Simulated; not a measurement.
# Fe2O2Cl2, PBEsol with spin-orbit coupling: a self-consistent calculation at fixed positions

Program: an electronic-structure code (development build), plane waves with its own PAW datasets. The cell matches entry 1010309 of the Crystallography Open Database, at 0.988 times its volume per atom.

## Input

Lengths are in Å, energies in eV and positions fractional. Keys for the starting density, mixing and convergence are left out.

```yaml
crystal:
  lattice:
    - [3.734742, 0.0, 0.0]
    - [0.0, 7.917652, 0.0]
    - [0.0, 0.0, 3.286573]
  atoms:
    - { symbol: Fe, position: [0.0, 0.097, 0.5], spin: 4, spin_axis: [-0.85825, 0.12045, 0.4989] }
    - { symbol: Fe, position: [0.5, 0.903, 0.0], spin: 4, spin_axis: [-0.95921, 0.28221, -0.0167] }
    - { symbol: O, position: [0.0, 0.917, 0.0] }
    - { symbol: O, position: [0.5, 0.083, 0.5] }
    - { symbol: Cl, position: [0.0, 0.305, 0.0] }
    - { symbol: Cl, position: [0.5, 0.695, 0.5] }
kpoints:
  mp_grid: { grid: [5, 3, 6], shift: [0.5, 0.5, 0.5] }
magnetization:
  noncollinear: true
  spin_orbit: true
scf:
  occupations: { method: fermi_dirac }
hamiltonian:
  pseudopotentials: { kind: paw_fr }
  xc: pbesol
basis:
  ecutwfc: 420
```

## Result

- Free energy: -12141.8642 eV per cell, -2023.6440 eV per atom (its zero depends on the PAW datasets)
- Energy extrapolated to zero smearing: -12141.8010 eV per cell
- Valence electrons: 58
- k-points at the start of the run: 90
- Spin: spinor wavefunctions
- Total spin moment of the cell: about (0.1, 4.9, -1.4) μB

Electrons near each atom are the smooth valence density's integral over a sphere (radii in Å: Fe 1.40, O 0.95, Cl 1.28). The spheres may overlap, only waves up to 11 Å⁻¹ are summed, and the values aren't ionic charges. The spin moments are the program's own, under a smooth weight round each atom that overlaps its neighbours', so an atom can show some of a neighbour's spin and they needn't add up to the total.

| Atom | Electrons | Spin moment (x, y, z), μB |
|---|---|---|
| Fe 1 | 16.09 | 0.06, 2.61, 1.50 |
| Fe 2 | 16.09 | 0.04, 1.45, -2.63 |
| O 3 | 5.67 | 0.01, 0.40, -0.34 |
| O 4 | 5.67 | 0.01, 0.52, 0.08 |
| Cl 5 | 6.21 | 0.00, 0.18, 0.11 |
| Cl 6 | 6.21 | 0.00, 0.10, -0.19 |

Long-wave Fourier components of the smooth valence density, as its integral over the cell times exp(-iG·r), in electrons:

| h k l | d, Å | Re | Im |
|---|---|---|---|
| 0 1 0 | 7.918 | 30.2 | 0.00 |
| 0 2 0 | 3.959 | 6.53 | 0.00 |
| 1 1 0 | 3.378 | 0.00 | -16.5 |
| 1 -1 0 | 3.378 | 0.00 | 16.5 |
| 0 1 1 | 3.035 | 0.00 | 10.7 |
| 0 1 -1 | 3.035 | 0.00 | 10.7 |
| 1 2 0 | 2.717 | 0.00 | -9.19 |
| 1 -2 0 | 2.717 | 0.00 | 9.19 |
| 0 3 0 | 2.639 | -0.48 | 0.00 |
| 0 2 1 | 2.529 | 0.00 | 29.0 |
| 0 2 -1 | 2.529 | 0.00 | 29.0 |
| 1 0 1 | 2.467 | -7.40 | 0.00 |
| 1 0 -1 | 2.467 | -7.40 | 0.00 |
| 1 1 1 | 2.356 | -10.9 | 0.00 |

This state isn't known to be the ground state.
